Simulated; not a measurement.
# W2Al2B2, r2SCAN: a self-consistent calculation at fixed positions

Program: an electronic-structure code (development build), plane waves with its own PAW datasets. The cell is strained, with displaced atoms. It was generated, and needn't be a real material.

## Input

Lengths are in Å, energies in eV and positions fractional. Keys for the starting density, mixing and convergence are left out.

```yaml
crystal:
  lattice:
    - [3.167721, 0.06588, 0.050531]
    - [1.440789, -6.970951, -0.007459]
    - [-0.048959, -0.0146, -3.049767]
  atoms:
    - { symbol: W, position: [0.896887, 0.185917, 0.724067] }
    - { symbol: W, position: [0.171784, 0.799095, 0.274889] }
    - { symbol: Al, position: [0.33709, 0.401236, 0.271444] }
    - { symbol: Al, position: [0.690217, 0.608137, 0.72334] }
    - { symbol: B, position: [0.478795, 0.031084, 0.242405] }
    - { symbol: B, position: [0.478264, 0.9107, 0.785187] }
kpoints:
  mp_grid: { grid: [6, 3, 6], shift: [0.5, 0.5, 0.0] }
magnetization:
  spin_polarized: false
scf:
  occupations: { method: fermi_dirac }
  lower_state_search: "off"
hamiltonian:
  pseudopotentials: { kind: paw }
  xc: r2scan
basis:
  ecutwfc: 500
```

## Result

- Free energy: -22188.0215 eV per cell, -3698.0036 eV per atom (its zero depends on the PAW datasets)
- Energy extrapolated to zero smearing: -22188.0022 eV per cell
- Valence electrons: 40
- k-points at the start of the run: 54
- Spin: not polarised

Electrons near each atom are the smooth valence density's integral over a sphere (radii in Å: W 1.40, Al 1.40, B 1.15). The spheres may overlap, only waves up to 11 Å⁻¹ are summed, and the values aren't ionic charges.

| Atom | Electrons |
|---|---|
| W 1 | 12.64 |
| W 2 | 13.29 |
| Al 3 | 2.69 |
| Al 4 | 2.99 |
| B 5 | 3.46 |
| B 6 | 3.71 |

Long-wave Fourier components of the smooth valence density, as its integral over the cell times exp(-iG·r), in electrons:

| h k l | d, Å | Re | Im |
|---|---|---|---|
| 0 1 0 | 6.999 | 9.66 | 1.39 |
| 0 2 0 | 3.500 | -10.3 | -0.33 |
| 1 0 0 | 3.114 | 6.16 | -2.62 |
| 1 1 0 | 3.060 | 11.4 | -3.31 |
| 0 0 1 | 3.049 | -2.26 | -0.09 |
| 0 1 1 | 2.804 | 10.9 | 0.52 |
| 0 1 -1 | 2.786 | -11.5 | -0.25 |
| 1 -1 0 | 2.670 | -7.81 | 1.69 |
| 1 2 0 | 2.571 | -0.92 | -0.75 |
| 0 3 0 | 2.333 | -8.22 | -0.87 |
| 0 2 1 | 2.308 | 6.81 | 0.51 |
| 0 2 -1 | 2.289 | -4.03 | 0.10 |
| 1 0 -1 | 2.215 | 5.76 | -1.35 |
| 1 1 -1 | 2.191 | -5.09 | 0.53 |

This state isn't known to be the ground state.
